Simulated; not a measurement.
# Fe2Ru2As2O2, PBE: a self-consistent calculation at fixed positions

Program: an electronic-structure code (development build), plane waves with its own PAW datasets. The cell is a known structure type with other elements put in, at an estimated volume. It was generated, and needn't be a real material.

## Input

Lengths are in Å, energies in eV and positions fractional. Keys for the starting density, mixing and convergence are left out.

```yaml
crystal:
  lattice:
    - [3.726263, 0.0, 0.0]
    - [0.0, 3.726263, 0.0]
    - [0.0, 0.0, 7.471243]
  atoms:
    - { symbol: Fe, position: [0.25, 0.25, 0.13338] }
    - { symbol: Fe, position: [0.75, 0.75, 0.86662] }
    - { symbol: Ru, position: [0.75, 0.25, 0.5] }
    - { symbol: Ru, position: [0.25, 0.75, 0.5] }
    - { symbol: As, position: [0.25, 0.25, 0.6664] }
    - { symbol: As, position: [0.75, 0.75, 0.3336] }
    - { symbol: O, position: [0.75, 0.25, 0.0] }
    - { symbol: O, position: [0.25, 0.75, 0.0] }
kpoints:
  mp_grid: { grid: [5, 5, 3], shift: [0.5, 0.5, 0.5] }
magnetization:
  spin_polarized: false
scf:
  occupations: { method: fermi_dirac }
  lower_state_search: "off"
hamiltonian:
  pseudopotentials: { kind: paw }
  xc: pbe
basis:
  ecutwfc: 420
```

## Result

- Free energy: -31558.0044 eV per cell, -3944.7506 eV per atom (its zero depends on the PAW datasets)
- Energy extrapolated to zero smearing: -31557.7875 eV per cell
- Valence electrons: 106
- k-points at the start of the run: 12
- Spin: not polarised

Electrons near each atom are the smooth valence density's integral over a sphere (radii in Å: Fe 1.40, Ru 1.40, As 1.40, O 0.95). The spheres may overlap, only waves up to 11 Å⁻¹ are summed, and the values aren't ionic charges.

| Atom | Electrons |
|---|---|
| Fe 1 | 15.39 |
| Fe 2 | 15.39 |
| Ru 3 | 16.15 |
| Ru 4 | 16.15 |
| As 5 | 15.14 |
| As 6 | 15.14 |
| O 7 | 5.53 |
| O 8 | 5.53 |

Long-wave Fourier components of the smooth valence density, as its integral over the cell times exp(-iG·r), in electrons:

| h k l | d, Å | Re | Im |
|---|---|---|---|
| 0 0 1 | 7.471 | -11.7 | 0.00 |
| 0 0 2 | 3.736 | 18.9 | 0.00 |
| 0 1 1 | 3.334 | 0.68 | 0.00 |
| 0 1 -1 | 3.334 | -0.68 | 0.00 |
| 1 0 1 | 3.334 | 0.68 | 0.00 |
| 1 0 -1 | 3.334 | -0.68 | 0.00 |
| 0 1 2 | 2.638 | -36.9 | 0.00 |
| 0 1 -2 | 2.638 | 36.9 | 0.00 |
| 1 0 2 | 2.638 | -36.9 | 0.00 |
| 1 0 -2 | 2.638 | 36.9 | 0.00 |
| 1 1 0 | 2.635 | -14.3 | 0.00 |
| 1 -1 0 | 2.635 | 14.3 | 0.00 |
| 0 0 3 | 2.490 | -7.02 | 0.00 |
| 1 1 1 | 2.485 | -13.0 | 0.00 |

This state isn't known to be the ground state.
